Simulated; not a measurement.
# Al2AuSe4, PBE: a self-consistent calculation at fixed positions

Program: an electronic-structure code (development build), plane waves with its own PAW datasets. The cell is a known structure type with other elements put in, then strained and with its atoms displaced. It was generated, and needn't be a real material.

## Input

Lengths are in Å, energies in eV and positions fractional. Keys for the starting density, mixing and convergence are left out.

```yaml
crystal:
  lattice:
    - [-0.117324, 5.770737, -0.067303]
    - [5.588005, -0.117324, 0.163124]
    - [2.581876, 2.890023, -5.296612]
  atoms:
    - { symbol: Al, position: [0.732923, 0.246257, 0.520067] }
    - { symbol: Au, position: [0.992861, 0.011243, 0.994242] }
    - { symbol: Se, position: [0.402506, 0.41145, 0.719757] }
    - { symbol: Se, position: [0.587244, 0.130819, 0.272003] }
    - { symbol: Se, position: [0.87278, 0.859072, 0.725582] }
    - { symbol: Se, position: [0.13407, 0.596629, 0.286924] }
    - { symbol: Al, position: [0.502668, 0.501174, 0.003572] }
kpoints:
  mp_grid: { grid: [4, 4, 4], shift: [0.5, 0.0, 0.0] }
magnetization:
  spin_polarized: false
scf:
  occupations: { method: fermi_dirac }
  lower_state_search: "off"
hamiltonian:
  pseudopotentials: { kind: paw }
  xc: pbe
basis:
  ecutwfc: 420
```

## Result

- Free energy: -36104.1078 eV per cell, -5157.7297 eV per atom (its zero depends on the PAW datasets)
- Energy extrapolated to zero smearing: -36104.0213 eV per cell
- Valence electrons: 89
- k-points at the start of the run: 32
- Spin: not polarised

Electrons near each atom are the smooth valence density's integral over a sphere (radii in Å: Al 1.40, Au 1.40, Se 1.40). The spheres may overlap, only waves up to 11 Å⁻¹ are summed, and the values aren't ionic charges.

| Atom | Electrons |
|---|---|
| Al 1 | 2.37 |
| Au 2 | 17.81 |
| Se 3 | 15.21 |
| Se 4 | 15.13 |
| Se 5 | 15.12 |
| Se 6 | 15.07 |
| Al 7 | 2.35 |

Long-wave Fourier components of the smooth valence density, as its integral over the cell times exp(-iG·r), in electrons:

| h k l | d, Å | Re | Im |
|---|---|---|---|
| 0 0 1 | 5.337 | 6.19 | 0.80 |
| 1 0 1 | 5.120 | 9.48 | 2.26 |
| 0 1 0 | 5.064 | 9.26 | -1.50 |
| 1 0 0 | 5.028 | 9.78 | 1.11 |
| 0 1 1 | 4.831 | 10.7 | -0.81 |
| 1 -1 0 | 4.092 | 15.0 | 0.70 |
| 1 1 1 | 3.930 | 14.7 | -1.17 |
| 1 -1 1 | 3.341 | 14.0 | 46.7 |
| 1 1 0 | 3.204 | 13.1 | 43.8 |
| 1 -1 -1 | 3.161 | 13.6 | -42.6 |
| 1 1 2 | 3.127 | 12.9 | -42.6 |
| 0 1 -1 | 3.080 | 17.7 | -0.46 |
| 1 0 2 | 3.058 | 17.1 | 3.76 |
| 1 0 -1 | 2.999 | 15.4 | -0.04 |

This state isn't known to be the ground state.
